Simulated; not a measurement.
# VO2Li, a composed functional +U: a self-consistent calculation at fixed positions

Program: an electronic-structure code (development build), plane waves with its own PAW datasets. The cell is strained, with displaced atoms. It was generated, and needn't be a real material.

## Input

Lengths are in Å, energies in eV and positions fractional. Keys for the starting density, mixing and convergence are left out.

```yaml
crystal:
  lattice:
    - [2.787808, 0.029701, -0.039443]
    - [-1.368182, 2.487444, 0.032687]
    - [-1.453789, 0.845231, 4.778344]
  atoms:
    - { symbol: V, position: [0.503819, 0.51077, 0.489642] }
    - { symbol: O, position: [0.216782, 0.720899, 0.726164] }
    - { symbol: O, position: [0.762132, 0.226763, 0.284274] }
    - { symbol: Li, position: [0.03341, 0.015397, 0.01649] }
kpoints:
  mp_grid: { grid: [7, 7, 4], shift: [0.5, 0.5, 0.0] }
magnetization:
  spin_polarized: true
scf:
  occupations: { method: fermi_dirac }
hamiltonian:
  pseudopotentials: { kind: paw }
  xc:
    exchange: { pbe: { weight: 1.0, kappa: 0.71, mu: 0.1212 } }
    correlation: { lda: 1.0 }
  hubbard:
    projectors: all-electron-ortho-atomic
    sites:
      - { species: V, l: d, u_eff: 4.18 }
      - { species: O, l: p, u_eff: 5.69 }
basis:
  ecutwfc: 420
```

## Result

- Free energy: -4240.2522 eV per cell, -1060.0630 eV per atom (its zero depends on the PAW datasets)
- Energy extrapolated to zero smearing: -4240.2522 eV per cell
- Valence electrons: 28
- k-points at the start of the run: 99
- Spin: collinear
- Total spin moment of the cell: about 2.0 μB

Electrons near each atom are the smooth valence density's integral over a sphere (radii in Å: V 1.40, O 0.95, Li 1.40). The spheres may overlap, only waves up to 11 Å⁻¹ are summed, and the values aren't ionic charges. The spin moments are the program's own, from other spheres that don't overlap.

| Atom | Electrons | Spin moment, μB |
|---|---|---|
| V 1 | 13.47 | 1.48 |
| O 2 | 5.92 | 0.02 |
| O 3 | 6.00 | 0.02 |
| Li 4 | 3.50 | 0.00 |

Long-wave Fourier components of the smooth valence density, as its integral over the cell times exp(-iG·r), in electrons:

| h k l | d, Å | Re | Im |
|---|---|---|---|
| 0 0 1 | 4.753 | -10.1 | -0.81 |
| 0 1 0 | 2.459 | -5.44 | 0.26 |
| 1 0 0 | 2.413 | -4.16 | -0.10 |
| 1 -1 -1 | 2.391 | -4.70 | 0.09 |
| 0 0 2 | 2.376 | 1.35 | 1.05 |
| 0 1 1 | 2.369 | 0.97 | -1.35 |
| 1 0 -1 | 2.337 | 0.83 | -1.53 |
| 1 -1 0 | 2.265 | 0.92 | 0.81 |
| 0 1 -1 | 2.037 | 13.5 | 0.48 |
| 1 -1 -2 | 2.027 | 13.5 | -0.56 |
| 1 0 1 | 2.004 | 13.1 | -0.02 |
| 0 1 2 | 1.891 | -1.87 | -0.54 |
| 1 0 -2 | 1.880 | -2.64 | 0.98 |
| 1 -1 1 | 1.815 | -2.10 | -1.06 |

This state isn't known to be the ground state.
